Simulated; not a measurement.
# RhMn3NSe3Cd, a composed functional: a self-consistent calculation at fixed positions

Program: an electronic-structure code (development build), plane waves with its own PAW datasets. The cell is a stack of two films. It was generated, and needn't be a real material.

## Input

Lengths are in Å, energies in eV and positions fractional. Keys for the starting density, mixing and convergence are left out.

```yaml
crystal:
  lattice:
    - [4.238106, -0.004269, 0.003971]
    - [-0.0051, 5.056946, 0.002866]
    - [0.007251, 0.004382, 7.742079]
  atoms:
    - { symbol: Rh, position: [0.128645, 0.509008, 0.28727] }
    - { symbol: Mn, position: [0.135799, 0.99162, 0.279353] }
    - { symbol: Mn, position: [0.632914, 0.731459, 0.102391] }
    - { symbol: Mn, position: [0.607785, 0.254364, 0.095954] }
    - { symbol: "N", position: [0.614277, 0.006016, 0.29451] }
    - { symbol: Se, position: [0.204626, 0.573739, 0.54946] }
    - { symbol: Se, position: [0.702322, 0.049093, 0.540632] }
    - { symbol: Cd, position: [0.20596, 0.059783, 0.813947] }
    - { symbol: Se, position: [0.699705, 0.574082, 0.818063] }
kpoints:
  mp_grid: { grid: [4, 4, 3], shift: [0.0, 0.0, 0.5] }
magnetization:
  spin_polarized: false
scf:
  occupations: { method: cold, width: 0.1658 }
  lower_state_search: "off"
hamiltonian:
  pseudopotentials: { kind: paw }
  xc:
    exchange: { pbe: { weight: 1.0, kappa: 0.5, mu: 0.1642 } }
    correlation: lda
basis:
  ecutwfc: 420
```

## Result

- Free energy: -43177.4260 eV per cell, -4797.4918 eV per atom (its zero depends on the PAW datasets)
- Energy extrapolated to zero smearing: -43177.4207 eV per cell
- Valence electrons: 135
- k-points at the start of the run: 26
- Spin: not polarised

Electrons near each atom are the smooth valence density's integral over a sphere (radii in Å: Rh 1.40, Mn 1.40, N 1.02, Se 1.40, Cd 1.40). The spheres may overlap, only waves up to 11 Å⁻¹ are summed, and the values aren't ionic charges.

| Atom | Electrons |
|---|---|
| Rh 1 | 16.52 |
| Mn 2 | 14.55 |
| Mn 3 | 14.59 |
| Mn 4 | 14.48 |
| N 5 | 4.89 |
| Se 6 | 15.30 |
| Se 7 | 15.03 |
| Cd 8 | 18.60 |
| Se 9 | 14.96 |

Long-wave Fourier components of the smooth valence density, as its integral over the cell times exp(-iG·r), in electrons:

| h k l | d, Å | Re | Im |
|---|---|---|---|
| 0 0 1 | 7.742 | 0.15 | -11.0 |
| 0 1 0 | 5.057 | 5.47 | 3.12 |
| 1 0 0 | 4.238 | -3.45 | -2.63 |
| 0 1 1 | 4.236 | -0.56 | -1.32 |
| 0 1 -1 | 4.232 | -2.45 | -3.05 |
| 0 0 2 | 3.871 | -16.0 | -3.15 |
| 1 0 1 | 3.720 | -18.2 | 12.1 |
| 1 0 -1 | 3.715 | -13.9 | 17.6 |
| 1 -1 0 | 3.251 | 0.37 | -2.68 |
| 1 1 0 | 3.245 | -3.46 | 0.52 |
| 0 1 2 | 3.075 | -3.78 | 3.83 |
| 0 1 -2 | 3.072 | -5.50 | -4.78 |
| 1 -1 1 | 2.999 | 34.5 | -13.4 |
| 1 -1 -1 | 2.997 | 10.2 | -39.3 |

This state isn't known to be the ground state.
